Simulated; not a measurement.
# Hg2Er2, PBE +U: a self-consistent calculation at fixed positions

Program: an electronic-structure code (development build), plane waves with its own PAW datasets. The cell is strained, with displaced atoms. It was generated, and needn't be a real material.

## Input

Lengths are in Å, energies in eV and positions fractional. Keys for the starting density, mixing and convergence are left out.

```yaml
crystal:
  lattice:
    - [7.29684, -0.033892, 0.02045]
    - [-0.016946, 3.566875, -0.025356]
    - [0.010225, -0.025356, 3.942439]
  atoms:
    - { symbol: Hg, position: [0.238043, 0.52302, 0.462025], spin: 0.0 }
    - { symbol: Hg, position: [0.738765, 0.580478, 0.594857], spin: 0.0 }
    - { symbol: Er, position: [0.00166, 0.991876, 0.038924], spin: 3.0 }
    - { symbol: Er, position: [0.487554, 0.10383, 0.971506], spin: 3.0 }
kpoints:
  mp_grid: { grid: [3, 5, 5], shift: [0.5, 0.5, 0.0] }
magnetization:
  spin_polarized: true
scf:
  occupations: { method: cold, width: 0.0375 }
hamiltonian:
  pseudopotentials: { kind: paw }
  xc: pbe
  hubbard:
    projectors: all-electron-ortho-atomic
    sites: [{ species: Er, l: f, u: 3.89, j: 0.41 }]
basis:
  ecutwfc: 420
```

## Result

- Free energy: -51802.7653 eV per cell, -12950.6913 eV per atom (its zero depends on the PAW datasets)
- Energy extrapolated to zero smearing: -51802.7646 eV per cell
- Valence electrons: 84
- k-points at the start of the run: 38
- Spin: collinear
- Total spin moment of the cell: about 5.3 μB

Electrons near each atom are the smooth valence density's integral over a sphere (radii in Å: Hg 1.40, Er 1.40). The spheres may overlap, only waves up to 11 Å⁻¹ are summed, and the values aren't ionic charges. The spin moments are the program's own, from other spheres that don't overlap.

| Atom | Electrons | Spin moment, μB |
|---|---|---|
| Hg 1 | 18.71 | 0.00 |
| Hg 2 | 18.69 | -0.01 |
| Er 3 | 19.86 | 2.66 |
| Er 4 | 19.87 | 2.66 |

Long-wave Fourier components of the smooth valence density, as the integral over the cell of the density times exp(-iG·r), in electrons:

| h k l | d, Å | Re | Im |
|---|---|---|---|
| 1 0 0 | 7.296 | 0.14 | -1.78 |
| 0 0 1 | 3.942 | 5.63 | 3.84 |
| 2 0 0 | 3.648 | 3.53 | -2.03 |
| 0 1 0 | 3.567 | 2.04 | 0.09 |
| 1 0 1 | 3.476 | -11.4 | -6.79 |
| 1 0 -1 | 3.461 | 10.6 | 8.04 |
| 1 -1 0 | 3.216 | 8.15 | -9.13 |
| 1 1 0 | 3.192 | -2.25 | 9.94 |
| 2 0 1 | 2.685 | 46.0 | 0.23 |
| 2 0 -1 | 2.671 | 45.6 | 9.18 |
| 0 1 -1 | 2.663 | 43.1 | -9.09 |
| 0 1 1 | 2.627 | 40.5 | -17.3 |
| 2 -1 0 | 2.562 | 40.5 | 18.0 |
| 2 1 0 | 2.538 | 44.5 | -9.40 |

This state isn't known to be the ground state. An open f shell has many self-consistent states, and a run often ends in a higher one.
